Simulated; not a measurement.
# CuBr, a composed functional: a self-consistent calculation at fixed positions

Program: an electronic-structure code (development build), plane waves with its own PAW datasets. The cell is a known structure type with other elements put in, at an estimated volume. It was generated, and needn't be a real material.

## Input

Lengths are in Å, energies in eV and positions fractional. Keys for the starting density, mixing and convergence are left out.

```yaml
crystal:
  lattice:
    - [0.0, 2.823144, 2.823144]
    - [2.823144, 0.0, 2.823144]
    - [2.823144, 2.823144, 0.0]
  atoms:
    - { symbol: Cu, position: [0.0, 0.0, 0.0], spin: 1.0 }
    - { symbol: Br, position: [0.25, 0.25, 0.25], spin: 0.0 }
kpoints:
  mp_grid: { grid: [3, 3, 3], shift: [0, 0, 0] }
magnetization:
  spin_polarized: true
scf:
  occupations: { method: fermi_dirac, width: 0.0308 }
hamiltonian:
  pseudopotentials: { kind: paw }
  xc: { preset: r2scan0, exx: 0.264 }
basis:
  ecutwfc: 500
```

## Result

The hybrid ran on the mesh above. Its free energy and density were then corrected to a 6×6×6 mesh, by adding the change that an r2SCAN run showed between the two meshes.

- Free energy: -9422.3466 eV per cell, -4711.1733 eV per atom (its zero depends on the PAW datasets)
- Valence electrons: 26
- k-points at the start of the run: 4
- Spin: collinear, with every site's spin moment under 0.01 μB

Electrons near each atom are the smooth valence density's integral over a sphere (radii in Å: Cu 1.40, Br 1.40). The spheres may overlap, only waves up to 11 Å⁻¹ are summed, and the values aren't ionic charges.

| Atom | Electrons |
|---|---|
| Cu 1 | 18.41 |
| Br 2 | 6.27 |

Long-wave Fourier components of the smooth valence density, as its integral over the cell times exp(-iG·r), in electrons:

| h k l | d, Å | Re | Im |
|---|---|---|---|
| 0 0 1 | 3.260 | 15.1 | -3.28 |
| 0 1 0 | 3.260 | 15.1 | -3.28 |
| 1 0 0 | 3.260 | 15.1 | -3.28 |
| 1 1 1 | 3.260 | 15.1 | 3.28 |
| 0 1 1 | 2.823 | 11.7 | 0.00 |
| 1 0 1 | 2.823 | 11.7 | 0.00 |
| 1 1 0 | 2.823 | 11.7 | 0.00 |
| 1 2 1 | 1.996 | 12.3 | 0.00 |
| 2 1 1 | 1.996 | 12.3 | 0.00 |
| 0 1 -1 | 1.996 | 12.3 | 0.00 |
| 1 0 -1 | 1.996 | 12.3 | 0.00 |
| 1 1 2 | 1.996 | 12.3 | 0.00 |
| 1 -1 0 | 1.996 | 12.3 | 0.00 |
| 0 1 2 | 1.702 | 10.0 | 0.14 |

This state isn't known to be the ground state.
